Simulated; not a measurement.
# Cs2I2O6, r2SCAN: a self-consistent calculation at fixed positions

Program: an electronic-structure code (development build), plane waves with its own PAW datasets. The cell is disordered. It was generated, and needn't be a real material.

## Input

Lengths are in Å, energies in eV and positions fractional. Keys for the starting density, mixing and convergence are left out.

```yaml
crystal:
  lattice:
    - [4.856089, -0.505804, -0.191057]
    - [0.675028, 5.912724, -0.439285]
    - [0.81173, -0.424623, 7.009578]
  atoms:
    - { symbol: Cs, position: [0.413405, 0.420976, 0.707709] }
    - { symbol: Cs, position: [0.968295, 0.503169, 0.262293] }
    - { symbol: I, position: [0.907446, 0.818716, 0.697802] }
    - { symbol: I, position: [0.477292, 0.929735, 0.970453] }
    - { symbol: O, position: [0.923176, 0.979164, 0.195692] }
    - { symbol: O, position: [0.075458, 0.098705, 0.905317] }
    - { symbol: O, position: [0.493213, 0.3003, 0.090204] }
    - { symbol: O, position: [0.984932, 0.117433, 0.524283] }
    - { symbol: O, position: [0.619855, 0.984177, 0.503398] }
    - { symbol: O, position: [0.503904, 0.846597, 0.277484] }
kpoints:
  mp_grid: { grid: [4, 3, 3], shift: [0.5, 0.0, 0.0] }
magnetization:
  spin_polarized: false
scf:
  occupations: { method: fermi_dirac }
  lower_state_search: "off"
hamiltonian:
  pseudopotentials: { kind: paw }
  xc: r2scan
basis:
  ecutwfc: 500
```

## Result

- Free energy: -29817.3124 eV per cell, -2981.7312 eV per atom (its zero depends on the PAW datasets)
- Energy extrapolated to zero smearing: -29817.1450 eV per cell
- Valence electrons: 88
- k-points at the start of the run: 18
- Spin: not polarised

Electrons near each atom are the smooth valence density's integral over a sphere (radii in Å: Cs 1.40, I 1.40, O 0.95). The spheres may overlap, only waves up to 11 Å⁻¹ are summed, and the values aren't ionic charges.

| Atom | Electrons |
|---|---|
| Cs 1 | 6.73 |
| Cs 2 | 6.71 |
| I 3 | 15.02 |
| I 4 | 14.84 |
| O 5 | 5.24 |
| O 6 | 5.42 |
| O 7 | 5.41 |
| O 8 | 5.33 |
| O 9 | 5.31 |
| O 10 | 5.32 |

Long-wave Fourier components of the smooth valence density, as the integral over the cell of the density times exp(-iG·r), in electrons:

| h k l | d, Å | Re | Im |
|---|---|---|---|
| 0 0 1 | 6.994 | 6.71 | 6.68 |
| 0 1 0 | 5.923 | 28.0 | 9.60 |
| 1 0 0 | 4.869 | -1.01 | 7.74 |
| 0 1 -1 | 4.816 | 11.3 | -6.52 |
| 0 1 1 | 4.272 | 0.24 | 1.95 |
| 1 0 1 | 4.162 | -13.6 | -3.04 |
| 1 0 -1 | 3.848 | -14.2 | -14.0 |
| 1 1 0 | 3.804 | -8.78 | 7.46 |
| 1 -1 0 | 3.720 | 7.58 | 5.53 |
| 0 0 2 | 3.497 | -1.00 | -7.09 |
| 1 -1 1 | 3.493 | -1.02 | 9.94 |
| 1 1 -1 | 3.359 | 4.83 | -10.2 |
| 1 1 1 | 3.324 | -12.5 | -5.93 |
| 0 1 -2 | 3.185 | 13.6 | -14.8 |

This state isn't known to be the ground state.
